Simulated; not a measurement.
# N3C2O2H5, a composed functional: a self-consistent calculation at fixed positions

Program: an electronic-structure code (development build), plane waves with its own PAW datasets. The system is an isolated atom, molecule or cluster in a periodic box.

## Input

Lengths are in Å, energies in eV and positions fractional. Keys for the starting density, mixing and convergence are left out.

```yaml
crystal:
  lattice:
    - [16.082179, 0.0, 0.0]
    - [0.0, 13.451736, 0.0]
    - [0.0, 0.0, 13.928704]
  atoms:
    - { symbol: "N", position: [0.374625828, 0.517926386, 0.564964726] }
    - { symbol: C, position: [0.457230728, 0.527347551, 0.544661365] }
    - { symbol: O, position: [0.490725189, 0.587201263, 0.48100056] }
    - { symbol: "N", position: [0.558870364, 0.544562225, 0.438738178] }
    - { symbol: C, position: [0.6216163, 0.53019703, 0.509909578] }
    - { symbol: O, position: [0.585956403, 0.507165473, 0.601352962] }
    - { symbol: "N", position: [0.518308761, 0.462857788, 0.607228237] }
    - { symbol: H, position: [0.340177895, 0.555635391, 0.517813557] }
    - { symbol: H, position: [0.581343521, 0.593301441, 0.392771763] }
    - { symbol: H, position: [0.659822105, 0.58739859, 0.507982781] }
    - { symbol: H, position: [0.653406877, 0.463428485, 0.489583113] }
    - { symbol: H, position: [0.522022271, 0.406698559, 0.564432499] }
kpoints:
  mp_grid: { grid: [1, 1, 1], shift: [0, 0, 0] }
magnetization:
  spin_polarized: false
scf:
  occupations: { method: fermi_dirac }
hamiltonian:
  pseudopotentials: { kind: paw }
  xc:
    exchange: pbe
    correlation: pbe
    exx: { coeff: 0.243, omega: 0.277 }
basis:
  ecutwfc: 420
```

## Result

- Free energy: -2860.1023 eV per cell, -238.3419 eV per atom (its zero depends on the PAW datasets)
- Valence electrons: 40
- k-points at the start of the run: 1
- Spin: not polarised

Electrons near each atom are the smooth valence density's integral over a sphere (radii in Å: N 1.02, C 1.06, O 0.95, H 0.66). The spheres may overlap, only waves up to 11 Å⁻¹ are summed, and the values aren't ionic charges.

| Atom | Electrons |
|---|---|
| N 1 | 5.26 |
| C 2 | 4.95 |
| O 3 | 6.13 |
| N 4 | 5.73 |
| C 5 | 5.08 |
| O 6 | 6.27 |
| N 7 | 5.92 |
| H 8 | 1.00 |
| H 9 | 1.04 |
| H 10 | 1.04 |
| H 11 | 0.92 |
| H 12 | 1.10 |

Long-wave Fourier components of the smooth valence density, as its integral over the cell times exp(-iG·r), in electrons:

| h k l | d, Å | Re | Im |
|---|---|---|---|
| 1 0 0 | 16.082 | -34.0 | 4.40 |
| 0 0 1 | 13.929 | -35.5 | 7.44 |
| 0 1 0 | 13.452 | -37.3 | 6.01 |
| 1 0 1 | 10.529 | 30.5 | -9.92 |
| 1 0 -1 | 10.529 | 29.8 | 2.47 |
| 1 1 0 | 10.318 | 31.2 | -9.24 |
| 1 -1 0 | 10.318 | 32.0 | 1.01 |
| 0 1 1 | 9.676 | 34.4 | -13.2 |
| 0 1 -1 | 9.676 | 31.7 | 1.47 |
| 1 1 1 | 8.291 | -29.2 | 15.1 |
| 1 1 -1 | 8.291 | -25.9 | 1.95 |
| 1 -1 1 | 8.291 | -27.1 | 4.11 |
| 1 -1 -1 | 8.291 | -29.4 | -7.22 |
| 2 0 0 | 8.041 | 20.0 | -7.34 |

This state isn't known to be the ground state.
